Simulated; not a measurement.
# Li6Br6, r2SCAN: a self-consistent calculation at fixed positions

Program: an electronic-structure code (development build), plane waves with its own PAW datasets. The cell is a slab in vacuum. It was generated, and needn't be a real material.

## Input

Lengths are in Å, energies in eV and positions fractional. Keys for the starting density, mixing and convergence are left out.

```yaml
crystal:
  lattice:
    - [3.799912, 0.0, 0.0]
    - [-1.858551, 3.245983, 0.0]
    - [0.0, 0.0, 29.115165]
  atoms:
    - { symbol: Li, position: [0.079511, 0.906591, 0.0282] }
    - { symbol: Li, position: [0.424235, 0.587213, 0.131088] }
    - { symbol: Li, position: [0.778968, 0.277457, 0.233856] }
    - { symbol: Li, position: [0.108538, 0.92779, 0.346418] }
    - { symbol: Li, position: [0.439471, 0.572163, 0.445789] }
    - { symbol: Li, position: [0.839699, 0.275708, 0.555274] }
    - { symbol: Br, position: [0.778225, 0.202143, 0.069826] }
    - { symbol: Br, position: [0.11948, 0.922803, 0.181122] }
    - { symbol: Br, position: [0.473975, 0.606067, 0.286308] }
    - { symbol: Br, position: [0.872668, 0.304102, 0.409895] }
    - { symbol: Br, position: [0.149721, 0.867579, 0.506047] }
    - { symbol: Br, position: [0.440493, 0.573326, 0.61708] }
kpoints:
  mp_grid: { grid: [6, 6, 1], shift: [0.5, 0.0, 0.0] }
magnetization:
  spin_polarized: false
scf:
  occupations: { method: fermi_dirac }
  lower_state_search: "off"
hamiltonian:
  pseudopotentials: { kind: paw }
  xc: r2scan
basis:
  ecutwfc: 500
```

## Result

- Free energy: -18005.0490 eV per cell, -1500.4207 eV per atom (its zero depends on the PAW datasets)
- Energy extrapolated to zero smearing: -18005.0087 eV per cell
- Valence electrons: 60
- k-points at the start of the run: 18
- Spin: not polarised

Electrons near each atom are the smooth valence density's integral over a sphere (radii in Å: Li 1.40, Br 1.40). The spheres may overlap, only waves up to 11 Å⁻¹ are summed, and the values aren't ionic charges.

| Atom | Electrons |
|---|---|
| Li 1 | 2.69 |
| Li 2 | 2.62 |
| Li 3 | 2.67 |
| Li 4 | 2.45 |
| Li 5 | 3.05 |
| Li 6 | 2.65 |
| Br 7 | 6.21 |
| Br 8 | 6.21 |
| Br 9 | 6.18 |
| Br 10 | 6.23 |
| Br 11 | 6.20 |
| Br 12 | 5.95 |

Long-wave Fourier components of the smooth valence density, as its integral over the cell times exp(-iG·r), in electrons:

| h k l | d, Å | Re | Im |
|---|---|---|---|
| 0 0 1 | 29.115 | -12.4 | -22.8 |
| 0 0 2 | 14.558 | 7.22 | -10.3 |
| 0 0 3 | 9.705 | -3.05 | -1.04 |
| 0 0 4 | 7.279 | -1.34 | -4.12 |
| 0 0 5 | 5.823 | 2.64 | -6.88 |
| 0 0 6 | 4.853 | -3.01 | 0.22 |
| 0 0 7 | 4.159 | -1.23 | -4.78 |
| 0 0 8 | 3.639 | -1.60 | -6.15 |
| 1 0 0 | 3.298 | 2.06 | -1.28 |
| 1 0 1 | 3.277 | 1.33 | 0.15 |
| 1 0 -1 | 3.277 | 0.71 | 4.55 |
| 1 -1 0 | 3.261 | -0.84 | 1.89 |
| 0 1 0 | 3.246 | -1.22 | 1.18 |
| 1 -1 1 | 3.241 | -0.64 | -1.30 |

This state isn't known to be the ground state.
